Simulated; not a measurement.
# Rb4Si2Re4, r2SCAN: a self-consistent calculation at fixed positions

Program: an electronic-structure code (development build), plane waves with its own PAW datasets. The cell is a known structure type with other elements put in, at an estimated volume. It was generated, and needn't be a real material.

## Input

Lengths are in Å, energies in eV and positions fractional. Keys for the starting density, mixing and convergence are left out.

```yaml
crystal:
  lattice:
    - [0.0, 0.0, 6.573077]
    - [6.615686, -3.528934, 3.286539]
    - [6.615686, 3.528934, -3.286539]
  atoms:
    - { symbol: Rb, position: [0.3417, 0.0125, 0.6959] }
    - { symbol: Rb, position: [0.6583, 0.9875, 0.3041] }
    - { symbol: Rb, position: [0.1583, 0.6959, 0.0125] }
    - { symbol: Rb, position: [0.8417, 0.3041, 0.9875] }
    - { symbol: Si, position: [0.25, 0.5, 0.5] }
    - { symbol: Si, position: [0.75, 0.5, 0.5] }
    - { symbol: Re, position: [0.3189, 0.7838, 0.4216] }
    - { symbol: Re, position: [0.6811, 0.2162, 0.5784] }
    - { symbol: Re, position: [0.1811, 0.4216, 0.7838] }
    - { symbol: Re, position: [0.8189, 0.5784, 0.2162] }
kpoints:
  mp_grid: { grid: [4, 3, 3], shift: [0.5, 0.0, 0.0] }
magnetization:
  spin_polarized: false
scf:
  occupations: { method: cold, width: 0.0279 }
  lower_state_search: "off"
hamiltonian:
  pseudopotentials: { kind: paw }
  xc: r2scan
basis:
  ecutwfc: 500
```

## Result

- Free energy: -57892.6944 eV per cell, -5789.2694 eV per atom (its zero depends on the PAW datasets)
- Energy extrapolated to zero smearing: -57892.6936 eV per cell
- Valence electrons: 104
- k-points at the start of the run: 12
- Spin: not polarised

Electrons near each atom are the smooth valence density's integral over a sphere (radii in Å: Rb 1.40, Si 1.40, Re 1.40). The spheres may overlap, only waves up to 11 Å⁻¹ are summed, and the values aren't ionic charges.

| Atom | Electrons |
|---|---|
| Rb 1 | 7.51 |
| Rb 2 | 7.51 |
| Rb 3 | 7.51 |
| Rb 4 | 7.51 |
| Si 5 | 3.62 |
| Si 6 | 3.62 |
| Re 7 | 13.43 |
| Re 8 | 13.43 |
| Re 9 | 13.43 |
| Re 10 | 13.43 |

Long-wave Fourier components of the smooth valence density, as its integral over the cell times exp(-iG·r), in electrons:

| h k l | d, Å | Re | Im |
|---|---|---|---|
| 0 1 1 | 6.616 | 13.4 | 0.00 |
| 0 0 1 | 6.227 | -13.9 | 0.00 |
| 0 1 0 | 6.227 | -13.9 | 0.00 |
| 1 0 -2 | 3.890 | -18.2 | 0.00 |
| 1 1 1 | 3.890 | -18.2 | 0.00 |
| 1 2 0 | 3.890 | 18.2 | 0.00 |
| 1 -1 -1 | 3.890 | 18.2 | 0.00 |
| 0 1 2 | 3.740 | -7.76 | 0.00 |
| 0 2 1 | 3.740 | -7.76 | 0.00 |
| 0 1 -1 | 3.529 | -29.4 | 0.00 |
| 0 2 2 | 3.308 | -43.8 | 0.00 |
| 2 1 -1 | 3.287 | 52.1 | 0.00 |
| 0 0 2 | 3.114 | -2.35 | 0.00 |
| 0 2 0 | 3.114 | -2.35 | 0.00 |

This state isn't known to be the ground state.
